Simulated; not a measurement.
# Ca6SnGeO2, a composed functional: a self-consistent calculation at fixed positions

Program: an electronic-structure code (development build), plane waves with its own PAW datasets. The cell is a crystal's, with a point defect. It was generated, and needn't be a real material.

## Input

Lengths are in Å, energies in eV and positions fractional. Keys for the starting density, mixing and convergence are left out.

```yaml
crystal:
  lattice:
    - [-3.263629, 3.386597, 4.696495]
    - [3.305173, -3.331789, 4.687115]
    - [3.301128, 3.369287, -4.657739]
  atoms:
    - { symbol: Ca, position: [0.303429, 0.259938, 0.011449] }
    - { symbol: Ca, position: [0.750371, 0.705143, 0.98533] }
    - { symbol: Ca, position: [0.225102, 0.273833, 0.443191] }
    - { symbol: Ca, position: [0.223107, 0.728023, 0.977404] }
    - { symbol: Ca, position: [0.742938, 0.757177, 0.522488] }
    - { symbol: Ca, position: [0.775393, 0.286802, 0.068929] }
    - { symbol: Sn, position: [0.235174, 0.778251, 0.474035] }
    - { symbol: Ge, position: [0.739124, 0.230065, 0.474649] }
    - { symbol: O, position: [0.996715, 0.034845, 0.029435] }
    - { symbol: O, position: [0.443784, 0.426612, 0.904069] }
kpoints:
  mp_grid: { grid: [2, 2, 2], shift: [0, 0, 0] }
magnetization:
  spin_polarized: false
scf:
  occupations: { method: fermi_dirac }
hamiltonian:
  pseudopotentials: { kind: paw }
  xc:
    exchange: pbe
    correlation: pbe
    exx: [{ coeff: 0.246, omega: 1.17 }, { coeff: 0.135 }]
total_charge: -1
basis:
  ecutwfc: 420
```

## Result

The hybrid ran on the mesh above. Its free energy and density were then corrected to a 3×4×4 mesh, by adding the change that a PBE run showed between the two meshes.

- Free energy: -22361.1285 eV per cell, -2236.1129 eV per atom (its zero depends on the PAW datasets)
- Valence electrons: 101
- k-points at the start of the run: 8
- Spin: not polarised

Electrons near each atom are the smooth valence density's integral over a sphere (radii in Å: Ca 1.40, Sn 1.40, Ge 1.40, O 0.95). The spheres may overlap, only waves up to 11 Å⁻¹ are summed, and the values aren't ionic charges.

| Atom | Electrons |
|---|---|
| Ca 1 | 8.84 |
| Ca 2 | 8.59 |
| Ca 3 | 8.91 |
| Ca 4 | 8.56 |
| Ca 5 | 8.57 |
| Ca 6 | 8.72 |
| Sn 7 | 12.47 |
| Ge 8 | 12.91 |
| O 9 | 5.76 |
| O 10 | 5.76 |

Long-wave Fourier components of the smooth valence density, as its integral over the cell times exp(-iG·r), in electrons:

| h k l | d, Å | Re | Im |
|---|---|---|---|
| 1 0 0 | 5.512 | 1.50 | -0.61 |
| 0 1 -1 | 5.453 | 1.44 | 1.02 |
| 0 1 0 | 5.424 | -2.44 | -4.67 |
| 1 0 -1 | 5.379 | -0.45 | 1.81 |
| 0 0 1 | 4.750 | 1.68 | -5.19 |
| 1 -1 0 | 4.697 | 2.05 | -3.56 |
| 1 1 -1 | 4.691 | 2.85 | 4.45 |
| 1 -1 1 | 3.378 | 16.7 | 1.90 |
| 1 1 0 | 3.362 | 14.9 | 4.03 |
| 2 0 -1 | 3.322 | 17.6 | 4.85 |
| 0 2 -1 | 3.316 | 14.6 | -9.64 |
| 1 1 -2 | 3.314 | 16.6 | 0.26 |
| 1 -1 -1 | 3.303 | 15.1 | -9.16 |
| 1 0 1 | 2.888 | 0.77 | -6.94 |

This state isn't known to be the ground state.
